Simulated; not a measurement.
# Cr2O6Si2, r2SCAN: a self-consistent calculation at fixed positions

Program: an electronic-structure code (development build), plane waves with its own PAW datasets. The cell is a known structure type with other elements put in, at an estimated volume. It was generated, and needn't be a real material.

## Input

Lengths are in Å, energies in eV and positions fractional. Keys for the starting density, mixing and convergence are left out.

```yaml
crystal:
  lattice:
    - [2.41543444, 4.18365043, 0.0]
    - [-2.41543444, 4.18365043, 0.0]
    - [0.0, -2.78910029, 5.01080375]
  atoms:
    - { symbol: Cr, position: [0.0, 0.0, 0.0] }
    - { symbol: Cr, position: [0.5, 0.5, 0.5] }
    - { symbol: O, position: [0.95, 0.25, 0.75] }
    - { symbol: O, position: [0.55, 0.95, 0.75] }
    - { symbol: O, position: [0.25, 0.55, 0.75] }
    - { symbol: O, position: [0.05, 0.75, 0.25] }
    - { symbol: O, position: [0.45, 0.05, 0.25] }
    - { symbol: O, position: [0.75, 0.45, 0.25] }
    - { symbol: Si, position: [0.25, 0.25, 0.75] }
    - { symbol: Si, position: [0.75, 0.75, 0.25] }
kpoints:
  mp_grid: { grid: [5, 5, 4], shift: [0.0, 0.0, 0.5] }
magnetization:
  spin_polarized: false
scf:
  occupations: { method: methfessel_paxton, width: 0.0535 }
  lower_state_search: "off"
hamiltonian:
  pseudopotentials: { kind: paw }
  xc: r2scan
basis:
  ecutwfc: 500
```

## Result

- Free energy: -11453.0625 eV per cell, -1145.3062 eV per atom (its zero depends on the PAW datasets)
- Energy extrapolated to zero smearing: -11453.0629 eV per cell
- Valence electrons: 72
- k-points at the start of the run: 30
- Spin: not polarised

Electrons near each atom are the smooth valence density's integral over a sphere (radii in Å: Cr 1.40, O 0.95, Si 1.40). The spheres may overlap, only waves up to 11 Å⁻¹ are summed, and the values aren't ionic charges.

| Atom | Electrons |
|---|---|
| Cr 1 | 13.48 |
| Cr 2 | 13.48 |
| O 3 | 6.01 |
| O 4 | 6.01 |
| O 5 | 6.01 |
| O 6 | 6.01 |
| O 7 | 6.01 |
| O 8 | 6.01 |
| Si 9 | 8.92 |
| Si 10 | 8.92 |

Long-wave Fourier components of the smooth valence density, as its integral over the cell times exp(-iG·r), in electrons:

| h k l | d, Å | Re | Im |
|---|---|---|---|
| 0 1 -1 | 3.655 | 14.2 | 0.00 |
| 1 1 0 | 3.655 | 14.2 | 0.00 |
| 1 0 -1 | 3.655 | 14.2 | 0.00 |
| 0 1 1 | 2.796 | 22.9 | 0.00 |
| 1 1 -2 | 2.796 | 22.9 | 0.00 |
| 1 0 1 | 2.796 | 22.9 | 0.00 |
| 0 0 2 | 2.505 | -8.68 | 0.00 |
| 1 2 -1 | 2.415 | 5.65 | 0.00 |
| 1 -1 0 | 2.415 | 5.65 | 0.00 |
| 2 1 -1 | 2.415 | 5.65 | 0.00 |
| 1 2 0 | 2.176 | -17.1 | 0.00 |
| 1 2 -2 | 2.176 | 17.1 | 0.00 |
| 2 1 0 | 2.176 | 17.1 | 0.00 |
| 2 1 -2 | 2.176 | -17.1 | 0.00 |

This state isn't known to be the ground state.
